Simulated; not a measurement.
# Ti2O6Th, PBE: a self-consistent calculation at fixed positions

Program: an electronic-structure code (development build), plane waves with its own PAW datasets. The cell matches entry 2310475 of the Crystallography Open Database, at 0.999 times its volume per atom.

## Input

Lengths are in Å, energies in eV and positions fractional. Keys for the starting density, mixing and convergence are left out.

```yaml
crystal:
  lattice:
    - [0.0, 3.822643, 0.0]
    - [4.909258, -1.911322, 0.0]
    - [-1.516542, 1.911322, -6.161143]
  atoms:
    - { symbol: Ti, position: [0.822, 0.2495, 0.6055] }
    - { symbol: Ti, position: [0.178, 0.7505, 0.3945] }
    - { symbol: O, position: [0.298, 0.185, 0.589] }
    - { symbol: O, position: [0.702, 0.815, 0.411] }
    - { symbol: Th, position: [0.0, 0.0, 0.0] }
    - { symbol: O, position: [0.974, 0.634, 0.686] }
    - { symbol: O, position: [0.026, 0.366, 0.314] }
    - { symbol: O, position: [0.66, 0.203, 0.883] }
    - { symbol: O, position: [0.34, 0.797, 0.117] }
kpoints:
  mp_grid: { grid: [5, 4, 3], shift: [0.0, 0.5, 0.5] }
magnetization:
  spin_polarized: false
scf:
  occupations: { method: fermi_dirac }
  lower_state_search: "off"
hamiltonian:
  pseudopotentials: { kind: paw }
  xc: pbe
basis:
  ecutwfc: 420
```

## Result

- Free energy: -21652.4149 eV per cell, -2405.8239 eV per atom (its zero depends on the PAW datasets)
- Energy extrapolated to zero smearing: -21652.4149 eV per cell
- Valence electrons: 72
- k-points at the start of the run: 30
- Spin: not polarised

Electrons near each atom are the smooth valence density's integral over a sphere (radii in Å: Ti 1.40, O 0.95, Th 1.40). The spheres may overlap, only waves up to 11 Å⁻¹ are summed, and the values aren't ionic charges.

| Atom | Electrons |
|---|---|
| Ti 1 | 12.19 |
| Ti 2 | 12.19 |
| O 3 | 5.74 |
| O 4 | 5.74 |
| Th 5 | 8.61 |
| O 6 | 5.77 |
| O 7 | 5.77 |
| O 8 | 5.78 |
| O 9 | 5.78 |

Long-wave Fourier components of the smooth valence density, as its integral over the cell times exp(-iG·r), in electrons:

| h k l | d, Å | Re | Im |
|---|---|---|---|
| 0 0 1 | 6.161 | -13.0 | 0.00 |
| 0 1 0 | 4.767 | 7.49 | 0.00 |
| 0 1 -1 | 4.300 | -7.61 | 0.00 |
| 1 0 0 | 3.493 | 13.4 | 0.00 |
| 1 -1 1 | 3.493 | 13.4 | 0.00 |
| 0 1 1 | 3.398 | 20.1 | 0.00 |
| 1 0 1 | 3.332 | -16.3 | 0.00 |
| 1 -1 0 | 3.332 | -16.3 | 0.00 |
| 0 0 2 | 3.081 | 6.11 | 0.00 |
| 0 1 -2 | 2.926 | 17.3 | 0.00 |
| 1 0 -1 | 2.812 | 3.48 | 0.00 |
| 1 -1 2 | 2.812 | 3.48 | 0.00 |
| 1 0 2 | 2.574 | -4.73 | 0.00 |
| 1 -1 -1 | 2.574 | -4.73 | 0.00 |

This state isn't known to be the ground state.
